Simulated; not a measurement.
# Cl8Sr4, r2SCAN: a self-consistent calculation at fixed positions

Program: an electronic-structure code (development build), plane waves with its own PAW datasets. The cell is a known structure type with other elements put in, at an estimated volume. It was generated, and needn't be a real material.

## Input

Lengths are in Å, energies in eV and positions fractional. Keys for the starting density, mixing and convergence are left out.

```yaml
crystal:
  lattice:
    - [7.760813, 0.0, 0.0]
    - [0.0, 4.668329, 0.0]
    - [0.0, 0.0, 9.296201]
  atoms:
    - { symbol: Cl, position: [0.1504, 0.25, 0.413] }
    - { symbol: Cl, position: [0.3496, 0.75, 0.913] }
    - { symbol: Cl, position: [0.6504, 0.25, 0.087] }
    - { symbol: Cl, position: [0.8496, 0.75, 0.587] }
    - { symbol: Sr, position: [0.2514, 0.25, 0.1209] }
    - { symbol: Sr, position: [0.2486, 0.75, 0.6209] }
    - { symbol: Sr, position: [0.7514, 0.25, 0.3791] }
    - { symbol: Sr, position: [0.7486, 0.75, 0.8791] }
    - { symbol: Cl, position: [0.029, 0.25, 0.8392] }
    - { symbol: Cl, position: [0.471, 0.75, 0.3392] }
    - { symbol: Cl, position: [0.529, 0.25, 0.6608] }
    - { symbol: Cl, position: [0.971, 0.75, 0.1608] }
kpoints:
  mp_grid: { grid: [3, 4, 2], shift: [0.5, 0.5, 0.5] }
magnetization:
  spin_polarized: false
scf:
  occupations: { method: fermi_dirac, width: 0.0432 }
  lower_state_search: "off"
hamiltonian:
  pseudopotentials: { kind: paw }
  xc: r2scan
basis:
  ecutwfc: 500
```

## Result

- Free energy: -22922.2331 eV per cell, -1910.1861 eV per atom (its zero depends on the PAW datasets)
- Energy extrapolated to zero smearing: -22922.2331 eV per cell
- Valence electrons: 96
- k-points at the start of the run: 4
- Spin: not polarised

Electrons near each atom are the smooth valence density's integral over a sphere (radii in Å: Cl 1.28, Sr 1.40). The spheres may overlap, only waves up to 11 Å⁻¹ are summed, and the values aren't ionic charges.

| Atom | Electrons |
|---|---|
| Cl 1 | 6.27 |
| Cl 2 | 6.27 |
| Cl 3 | 6.27 |
| Cl 4 | 6.27 |
| Sr 5 | 7.91 |
| Sr 6 | 7.91 |
| Sr 7 | 7.91 |
| Sr 8 | 7.91 |
| Cl 9 | 6.22 |
| Cl 10 | 6.22 |
| Cl 11 | 6.22 |
| Cl 12 | 6.22 |

Long-wave Fourier components of the smooth valence density, as its integral over the cell times exp(-iG·r), in electrons:

| h k l | d, Å | Re | Im |
|---|---|---|---|
| 1 0 1 | 5.958 | 0.38 | 0.00 |
| 1 0 -1 | 5.958 | 0.38 | 0.00 |
| 0 0 2 | 4.648 | 1.97 | 0.00 |
| 0 1 1 | 4.172 | -10.5 | 0.00 |
| 0 1 -1 | 4.172 | 10.5 | 0.00 |
| 1 0 2 | 3.988 | -6.79 | 0.00 |
| 1 0 -2 | 3.988 | 6.79 | 0.00 |
| 2 0 0 | 3.880 | -11.7 | 0.00 |
| 1 1 1 | 3.675 | -5.60 | 0.00 |
| 1 1 -1 | 3.675 | -5.60 | 0.00 |
| 1 -1 1 | 3.675 | 5.60 | 0.00 |
| 1 -1 -1 | 3.675 | 5.60 | 0.00 |
| 2 0 1 | 3.581 | -3.25 | 0.00 |
| 2 0 -1 | 3.581 | 3.25 | 0.00 |

This state isn't known to be the ground state.
